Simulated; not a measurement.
# Sr2Ag2As2, PBE: a self-consistent calculation at fixed positions

Program: an electronic-structure code (development build), plane waves with its own PAW datasets. The cell is strained, with displaced atoms. It was generated, and needn't be a real material.

## Input

Lengths are in Å, energies in eV and positions fractional. Keys for the starting density, mixing and convergence are left out.

```yaml
crystal:
  lattice:
    - [4.628464, -0.034051, 0.087405]
    - [-2.343721, 3.842562, -0.039345]
    - [0.160007, 0.00921, 8.477109]
  atoms:
    - { symbol: Sr, position: [0.969974, 0.981631, 0.994709] }
    - { symbol: Sr, position: [0.992099, 0.975459, 0.504026] }
    - { symbol: Ag, position: [0.321051, 0.666924, 0.746251] }
    - { symbol: Ag, position: [0.661036, 0.366716, 0.257381] }
    - { symbol: As, position: [0.329018, 0.640124, 0.240783] }
    - { symbol: As, position: [0.650863, 0.31999, 0.733326] }
kpoints:
  mp_grid: { grid: [5, 5, 2], shift: [0.0, 0.0, 0.0] }
magnetization:
  spin_polarized: false
scf:
  occupations: { method: fermi_dirac }
  lower_state_search: "off"
hamiltonian:
  pseudopotentials: { kind: paw }
  xc: pbe
basis:
  ecutwfc: 420
```

## Result

- Free energy: -31986.2845 eV per cell, -5331.0474 eV per atom (its zero depends on the PAW datasets)
- Energy extrapolated to zero smearing: -31986.2784 eV per cell
- Valence electrons: 88
- k-points at the start of the run: 26
- Spin: not polarised

Electrons near each atom are the smooth valence density's integral over a sphere (radii in Å: Sr 1.40, Ag 1.40, As 1.40). The spheres may overlap, only waves up to 11 Å⁻¹ are summed, and the values aren't ionic charges.

| Atom | Electrons |
|---|---|
| Sr 1 | 8.01 |
| Sr 2 | 8.04 |
| Ag 3 | 18.18 |
| Ag 4 | 18.18 |
| As 5 | 14.14 |
| As 6 | 14.15 |

Long-wave Fourier components of the smooth valence density, as the integral over the cell of the density times exp(-iG·r), in electrons:

| h k l | d, Å | Re | Im |
|---|---|---|---|
| 0 0 1 | 8.473 | -1.93 | 0.46 |
| 0 0 2 | 4.236 | -41.6 | -3.14 |
| 1 -1 0 | 3.985 | -10.6 | -1.60 |
| 1 0 0 | 3.932 | -14.8 | -0.15 |
| 0 1 0 | 3.825 | -17.8 | 1.85 |
| 1 -1 1 | 3.650 | -4.33 | -2.06 |
| 1 0 1 | 3.613 | 6.48 | -0.50 |
| 1 -1 -1 | 3.564 | 5.70 | 8.02 |
| 1 0 -1 | 3.522 | -4.90 | -1.55 |
| 0 1 1 | 3.490 | -3.22 | 6.57 |
| 0 1 -1 | 3.483 | 4.62 | -3.49 |
| 1 -1 2 | 2.949 | 28.7 | 2.41 |
| 1 0 2 | 2.931 | 30.2 | 4.01 |
| 1 -1 -2 | 2.858 | 26.3 | -0.63 |

This state isn't known to be the ground state.
